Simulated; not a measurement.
# Ni2F4, PBE +U: a self-consistent calculation at fixed positions

Program: an electronic-structure code (development build), plane waves with its own PAW datasets. The cell is a known structure type with other elements put in, at an estimated volume. It was generated, and needn't be a real material.

## Input

Lengths are in Å, energies in eV and positions fractional. Keys for the starting density, mixing and convergence are left out.

```yaml
crystal:
  lattice:
    - [4.67506956, 0.0, 0.0]
    - [0.0, 4.67506956, 0.0]
    - [0.0, 0.0, 3.07316481]
  atoms:
    - { symbol: Ni, position: [0.0, 0.0, 0.0], spin: 2.0 }
    - { symbol: Ni, position: [0.5, 0.5, 0.5], spin: -2.0 }
    - { symbol: F, position: [0.304, 0.304, 0.0] }
    - { symbol: F, position: [0.696, 0.696, 0.0] }
    - { symbol: F, position: [0.804, 0.196, 0.5] }
    - { symbol: F, position: [0.196, 0.804, 0.5] }
kpoints:
  mp_grid: { grid: [4, 4, 6], shift: [0.0, 0.0, 0.5] }
magnetization:
  spin_polarized: true
scf:
  occupations: { method: fermi_dirac, width: 0.0648 }
hamiltonian:
  pseudopotentials: { kind: paw }
  xc: pbe
  hubbard:
    projectors: all-electron-ortho-atomic
    sites: [{ species: Ni, l: d, u_eff: 2.54 }]
basis:
  ecutwfc: 420
```

## Result

- Free energy: -14911.3259 eV per cell, -2485.2210 eV per atom (its zero depends on the PAW datasets)
- Energy extrapolated to zero smearing: -14911.3259 eV per cell
- Valence electrons: 64
- k-points at the start of the run: 21
- Spin: collinear
- Total spin moment of the cell: about 0.0 μB

Electrons near each atom are the smooth valence density's integral over a sphere (radii in Å: Ni 1.38, F 0.96). The spheres may overlap, only waves up to 11 Å⁻¹ are summed, and the values aren't ionic charges. The spin moments are the program's own, from other spheres that don't overlap.

| Atom | Electrons | Spin moment, μB |
|---|---|---|
| Ni 1 | 17.57 | 1.69 |
| Ni 2 | 17.57 | -1.69 |
| F 3 | 6.73 | -0.04 |
| F 4 | 6.73 | -0.04 |
| F 5 | 6.73 | 0.04 |
| F 6 | 6.73 | 0.04 |

Long-wave Fourier components of the smooth valence density, as its integral over the cell times exp(-iG·r), in electrons:

| h k l | d, Å | Re | Im |
|---|---|---|---|
| 1 1 0 | 3.306 | 30.4 | 0.00 |
| 1 -1 0 | 3.306 | 30.4 | 0.00 |
| 0 1 1 | 2.568 | 18.2 | 0.00 |
| 0 1 -1 | 2.568 | 18.2 | 0.00 |
| 1 0 1 | 2.568 | 18.2 | 0.00 |
| 1 0 -1 | 2.568 | 18.2 | 0.00 |
| 0 2 0 | 2.337 | 9.13 | 0.00 |
| 2 0 0 | 2.337 | 9.13 | 0.00 |
| 1 1 1 | 2.251 | -15.9 | 0.00 |
| 1 1 -1 | 2.251 | -15.9 | 0.00 |
| 1 -1 1 | 2.251 | 15.9 | 0.00 |
| 1 -1 -1 | 2.251 | 15.9 | 0.00 |
| 1 2 0 | 2.091 | 9.90 | 0.00 |
| 1 -2 0 | 2.091 | -9.90 | 0.00 |

This state isn't known to be the ground state.
